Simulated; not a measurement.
# MoKRb2F6, PBE +U: a self-consistent calculation at fixed positions

Program: an electronic-structure code (development build), plane waves with its own PAW datasets. The cell matches entry 1527539 of the Crystallography Open Database, at 0.979 times its volume per atom.

## Input

Lengths are in Å, energies in eV and positions fractional. Keys for the starting density, mixing and convergence are left out.

```yaml
crystal:
  lattice:
    - [0.0, 4.423686, 4.423686]
    - [4.423686, 0.0, 4.423686]
    - [4.423686, 4.423686, 0.0]
  atoms:
    - { symbol: Mo, position: [0.0, 0.0, 0.0] }
    - { symbol: K, position: [0.5, 0.5, 0.5] }
    - { symbol: Rb, position: [0.25, 0.25, 0.25] }
    - { symbol: Rb, position: [0.75, 0.75, 0.75] }
    - { symbol: F, position: [0.773, 0.227, 0.227] }
    - { symbol: F, position: [0.227, 0.773, 0.227] }
    - { symbol: F, position: [0.227, 0.773, 0.773] }
    - { symbol: F, position: [0.773, 0.227, 0.773] }
    - { symbol: F, position: [0.227, 0.227, 0.773] }
    - { symbol: F, position: [0.773, 0.773, 0.227] }
kpoints:
  mp_grid: { grid: [4, 4, 4], shift: [0.0, 0.0, 0.0] }
magnetization:
  spin_polarized: true
scf:
  occupations: { method: fermi_dirac }
hamiltonian:
  pseudopotentials: { kind: paw }
  xc: pbe
  hubbard:
    projectors: all-electron-ortho-atomic
    sites: [{ species: Mo, l: d, u_eff: 1.15 }]
    double_counting: amf
basis:
  ecutwfc: 420
```

## Result

- Free energy: -17888.2549 eV per cell, -1788.8255 eV per atom (its zero depends on the PAW datasets)
- Energy extrapolated to zero smearing: -17888.2548 eV per cell
- Valence electrons: 83
- k-points at the start of the run: 8
- Spin: collinear
- Total spin moment of the cell: about 3.0 μB

Electrons near each atom are the smooth valence density's integral over a sphere (radii in Å: Mo 1.40, K 1.40, Rb 1.40, F 0.96). The spheres may overlap, only waves up to 11 Å⁻¹ are summed, and the values aren't ionic charges. The spin moments are the program's own, from other spheres that don't overlap.

| Atom | Electrons | Spin moment, μB |
|---|---|---|
| Mo 1 | 13.10 | 1.57 |
| K 2 | 8.01 | 0.00 |
| Rb 3 | 7.45 | 0.00 |
| Rb 4 | 7.45 | 0.00 |
| F 5 | 6.74 | 0.05 |
| F 6 | 6.74 | 0.05 |
| F 7 | 6.74 | 0.05 |
| F 8 | 6.74 | 0.05 |
| F 9 | 6.74 | 0.05 |
| F 10 | 6.74 | 0.05 |

Eigenvalues of the Hubbard occupation matrices (spin up; spin down):

- Mo 1 4d: 0.25 0.25 0.98 0.98 0.98; 0.14 0.14 0.14 0.24 0.24

Long-wave Fourier components of the smooth valence density, as its integral over the cell times exp(-iG·r), in electrons:

| h k l | d, Å | Re | Im |
|---|---|---|---|
| 0 0 1 | 5.108 | 9.50 | 0.00 |
| 0 1 0 | 5.108 | 9.50 | 0.00 |
| 1 0 0 | 5.108 | 9.50 | 0.00 |
| 1 1 1 | 5.108 | 9.50 | 0.00 |
| 0 1 1 | 4.424 | 18.1 | 0.00 |
| 1 0 1 | 4.424 | 18.1 | 0.00 |
| 1 1 0 | 4.424 | 18.1 | 0.00 |
| 0 1 -1 | 3.128 | 11.7 | 0.00 |
| 1 0 -1 | 3.128 | 11.7 | 0.00 |
| 1 1 2 | 3.128 | 11.7 | 0.00 |
| 1 2 1 | 3.128 | 11.7 | 0.00 |
| 1 -1 0 | 3.128 | 11.7 | 0.00 |
| 2 1 1 | 3.128 | 11.7 | 0.00 |
| 0 1 2 | 2.668 | 0.89 | 0.00 |

This state isn't known to be the ground state.
